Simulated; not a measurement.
# Bi2O6Al2, PBEsol: a self-consistent calculation at fixed positions

Program: an electronic-structure code (development build), plane waves with its own PAW datasets. The cell is strained, with displaced atoms. It was generated, and needn't be a real material.

## Input

Lengths are in Å, energies in eV and positions fractional. Keys for the starting density, mixing and convergence are left out.

```yaml
crystal:
  lattice:
    - [2.689622, 4.706074, -0.05618]
    - [-2.673833, 4.696958, -0.160044]
    - [0.080999, -3.238024, 4.490318]
  atoms:
    - { symbol: Bi, position: [0.990307, 0.992241, 0.993107] }
    - { symbol: Bi, position: [0.498148, 0.515094, 0.511604] }
    - { symbol: O, position: [0.490945, 0.44752, 0.880531] }
    - { symbol: O, position: [0.944889, 0.496902, 0.867741] }
    - { symbol: O, position: [0.429564, 0.947499, 0.86574] }
    - { symbol: O, position: [0.452201, 0.940348, 0.382844] }
    - { symbol: O, position: [0.928508, 0.993419, 0.37632] }
    - { symbol: O, position: [0.986992, 0.459427, 0.376714] }
    - { symbol: Al, position: [0.23584, 0.228185, 0.683506] }
    - { symbol: Al, position: [0.738162, 0.717079, 0.178256] }
kpoints:
  mp_grid: { grid: [4, 4, 4], shift: [0.0, 0.5, 0.5] }
magnetization:
  spin_polarized: false
scf:
  occupations: { method: cold, width: 0.0343 }
  lower_state_search: "off"
hamiltonian:
  pseudopotentials: { kind: paw }
  xc: pbesol
total_charge: 1
basis:
  ecutwfc: 420
```

## Result

- Free energy: -28914.2383 eV per cell, -2891.4238 eV per atom (its zero depends on the PAW datasets)
- Energy extrapolated to zero smearing: -28914.2380 eV per cell
- Valence electrons: 71
- k-points at the start of the run: 32
- Spin: not polarised

Electrons near each atom are the smooth valence density's integral over a sphere (radii in Å: Bi 1.40, O 0.95, Al 1.40). The spheres may overlap, only waves up to 11 Å⁻¹ are summed, and the values aren't ionic charges.

| Atom | Electrons |
|---|---|
| Bi 1 | 12.56 |
| Bi 2 | 12.71 |
| O 3 | 5.72 |
| O 4 | 5.72 |
| O 5 | 5.72 |
| O 6 | 5.66 |
| O 7 | 5.69 |
| O 8 | 5.69 |
| Al 9 | 3.78 |
| Al 10 | 3.95 |

Long-wave Fourier components of the smooth valence density, as its integral over the cell times exp(-iG·r), in electrons:

| h k l | d, Å | Re | Im |
|---|---|---|---|
| 1 1 -1 | 4.494 | -0.08 | 0.59 |
| 1 0 0 | 4.415 | -0.10 | 0.93 |
| 0 0 1 | 4.412 | -0.48 | 1.73 |
| 0 1 0 | 4.308 | -0.26 | 2.19 |
| 0 1 -1 | 3.909 | 9.78 | 6.27 |
| 1 0 -1 | 3.794 | 9.21 | 7.14 |
| 1 1 0 | 3.749 | 9.27 | -5.97 |
| 1 1 -2 | 2.767 | 10.6 | 7.10 |
| 1 0 1 | 2.713 | 10.0 | -6.02 |
| 2 1 -1 | 2.710 | 5.97 | 0.98 |
| 1 2 -1 | 2.699 | 5.74 | 0.43 |
| 1 -1 0 | 2.680 | 5.84 | 0.48 |
| 0 1 1 | 2.626 | 8.20 | -6.17 |
| 1 2 -2 | 2.366 | -4.01 | -2.94 |

This state isn't known to be the ground state.
